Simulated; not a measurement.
# Pd3Dy3Tl3, r2SCAN: a self-consistent calculation at fixed positions

Program: an electronic-structure code (development build), plane waves with its own PAW datasets. The cell is a crystal's, with a point defect. It was generated, and needn't be a real material.

## Input

Lengths are in Å, energies in eV and positions fractional. Keys for the starting density, mixing and convergence are left out.

```yaml
crystal:
  lattice:
    - [7.796293, -0.000823, -0.001774]
    - [-3.898859, 6.75525, 0.000608]
    - [-0.000857, -0.000156, 3.76772]
  atoms:
    - { symbol: Pd, position: [0.009234, 0.001259, 0.436707] }
    - { symbol: Pd, position: [0.32077, 0.631138, 0.985459] }
    - { symbol: Pd, position: [0.624675, 0.303365, 0.032044] }
    - { symbol: Dy, position: [0.262872, 0.950229, 0.963134] }
    - { symbol: Tl, position: [0.742722, 0.715022, 0.982864] }
    - { symbol: Tl, position: [0.043569, 0.252325, 0.077698] }
    - { symbol: Tl, position: [0.564996, 0.02198, 0.459495] }
    - { symbol: Dy, position: [0.362698, 0.411607, 0.502103] }
    - { symbol: Dy, position: [0.98086, 0.53743, 0.553732] }
kpoints:
  mp_grid: { grid: [3, 3, 5], shift: [0.0, 0.0, 0.0] }
magnetization:
  spin_polarized: false
scf:
  occupations: { method: fermi_dirac }
  lower_state_search: standard
hamiltonian:
  pseudopotentials: { kind: paw }
  xc: r2scan
basis:
  ecutwfc: 500
```

## Result

- Free energy: -87175.2336 eV per cell, -9686.1371 eV per atom (its zero depends on the PAW datasets)
- Energy extrapolated to zero smearing: -87174.7466 eV per cell
- Valence electrons: 153
- k-points at the start of the run: 23
- Spin: not polarised

Electrons near each atom are the smooth valence density's integral over a sphere (radii in Å: Pd 1.40, Dy 1.40, Tl 1.40). The spheres may overlap, only waves up to 11 Å⁻¹ are summed, and the values aren't ionic charges.

| Atom | Electrons |
|---|---|
| Pd 1 | 17.61 |
| Pd 2 | 17.54 |
| Pd 3 | 17.42 |
| Dy 4 | 18.06 |
| Tl 5 | 11.39 |
| Tl 6 | 11.78 |
| Tl 7 | 11.45 |
| Dy 8 | 18.06 |
| Dy 9 | 17.88 |

Long-wave Fourier components of the smooth valence density, as the integral over the cell of the density times exp(-iG·r), in electrons:

| h k l | d, Å | Re | Im |
|---|---|---|---|
| 0 1 0 | 6.755 | -7.12 | -5.18 |
| 1 -1 0 | 6.753 | -0.21 | -5.70 |
| 1 0 0 | 6.752 | 2.33 | -20.7 |
| 1 -2 0 | 3.900 | 8.35 | -11.4 |
| 1 1 0 | 3.899 | 12.0 | 5.03 |
| 2 -1 0 | 3.898 | 21.0 | -0.68 |
| 0 0 1 | 3.768 | 8.04 | -3.65 |
| 0 2 0 | 3.377 | 23.7 | 3.91 |
| 2 -2 0 | 3.377 | 14.6 | 23.5 |
| 2 0 0 | 3.376 | 6.55 | 4.07 |
| 1 -1 -1 | 3.291 | -16.0 | 0.24 |
| 1 0 -1 | 3.291 | -21.7 | -2.13 |
| 0 1 -1 | 3.291 | 12.9 | 15.9 |
| 0 1 1 | 3.290 | -6.75 | -0.92 |

This state isn't known to be the ground state. Spin polarisation was switched off, and a magnetic state may lie much lower.
